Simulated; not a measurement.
# Mg2Fe4S8, RPBE: a self-consistent calculation at fixed positions

Program: an electronic-structure code (development build), plane waves with its own PAW datasets. The cell is a known structure type with other elements put in, at an estimated volume. It was generated, and needn't be a real material.

## Input

Lengths are in Å, energies in eV and positions fractional. Keys for the starting density, mixing and convergence are left out.

```yaml
crystal:
  lattice:
    - [0.0, 4.97778306, 4.97778306]
    - [4.97778306, 0.0, 4.97778306]
    - [4.97778306, 4.97778306, 0.0]
  atoms:
    - { symbol: Mg, position: [0.0, 0.0, 0.0] }
    - { symbol: Mg, position: [0.25, 0.25, 0.25] }
    - { symbol: Fe, position: [0.625, 0.625, 0.625] }
    - { symbol: Fe, position: [0.125, 0.625, 0.625] }
    - { symbol: Fe, position: [0.625, 0.625, 0.125] }
    - { symbol: Fe, position: [0.625, 0.125, 0.625] }
    - { symbol: S, position: [0.375, 0.375, 0.375] }
    - { symbol: S, position: [0.375, 0.875, 0.875] }
    - { symbol: S, position: [0.375, 0.375, 0.875] }
    - { symbol: S, position: [0.875, 0.375, 0.875] }
    - { symbol: S, position: [0.875, 0.375, 0.375] }
    - { symbol: S, position: [0.875, 0.875, 0.875] }
    - { symbol: S, position: [0.375, 0.875, 0.375] }
    - { symbol: S, position: [0.875, 0.875, 0.375] }
kpoints:
  mp_grid: { grid: [3, 3, 3], shift: [0.0, 0.0, 0.0] }
magnetization:
  spin_polarized: false
scf:
  occupations: { method: fermi_dirac }
  lower_state_search: "off"
hamiltonian:
  pseudopotentials: { kind: paw }
  xc: rpbe
basis:
  ecutwfc: 420
```

## Result

- Free energy: -29039.5887 eV per cell, -2074.2563 eV per atom (its zero depends on the PAW datasets)
- Energy extrapolated to zero smearing: -29039.2232 eV per cell
- Valence electrons: 132
- k-points at the start of the run: 4
- Spin: not polarised

Electrons near each atom are the smooth valence density's integral over a sphere (radii in Å: Mg 1.40, Fe 1.40, S 1.32). The spheres may overlap, only waves up to 11 Å⁻¹ are summed, and the values aren't ionic charges.

| Atom | Electrons |
|---|---|
| Mg 1 | 10.09 |
| Mg 2 | 10.09 |
| Fe 3 | 15.40 |
| Fe 4 | 15.40 |
| Fe 5 | 15.40 |
| Fe 6 | 15.40 |
| S 7 | 5.37 |
| S 8 | 5.37 |
| S 9 | 5.37 |
| S 10 | 5.37 |
| S 11 | 5.37 |
| S 12 | 5.37 |
| S 13 | 5.37 |
| S 14 | 5.37 |

Long-wave Fourier components of the smooth valence density, as its integral over the cell times exp(-iG·r), in electrons:

| h k l | d, Å | Re | Im |
|---|---|---|---|
| 0 0 1 | 5.748 | -11.5 | 11.5 |
| 0 1 0 | 5.748 | -11.5 | 11.5 |
| 1 0 0 | 5.748 | -11.5 | 11.5 |
| 1 1 1 | 5.748 | -11.5 | -11.5 |
| 1 1 2 | 3.520 | 15.1 | 0.00 |
| 1 -1 0 | 3.520 | 15.1 | 0.00 |
| 0 1 -1 | 3.520 | 15.1 | 0.00 |
| 1 0 -1 | 3.520 | 15.1 | 0.00 |
| 1 2 1 | 3.520 | 15.1 | 0.00 |
| 2 1 1 | 3.520 | 15.1 | 0.00 |
| 1 -1 1 | 3.002 | 23.3 | -23.3 |
| 1 -1 -1 | 3.002 | 23.3 | 23.3 |
| 0 1 2 | 3.002 | 23.3 | 23.3 |
| 0 2 1 | 3.002 | 23.3 | 23.3 |

This state isn't known to be the ground state.
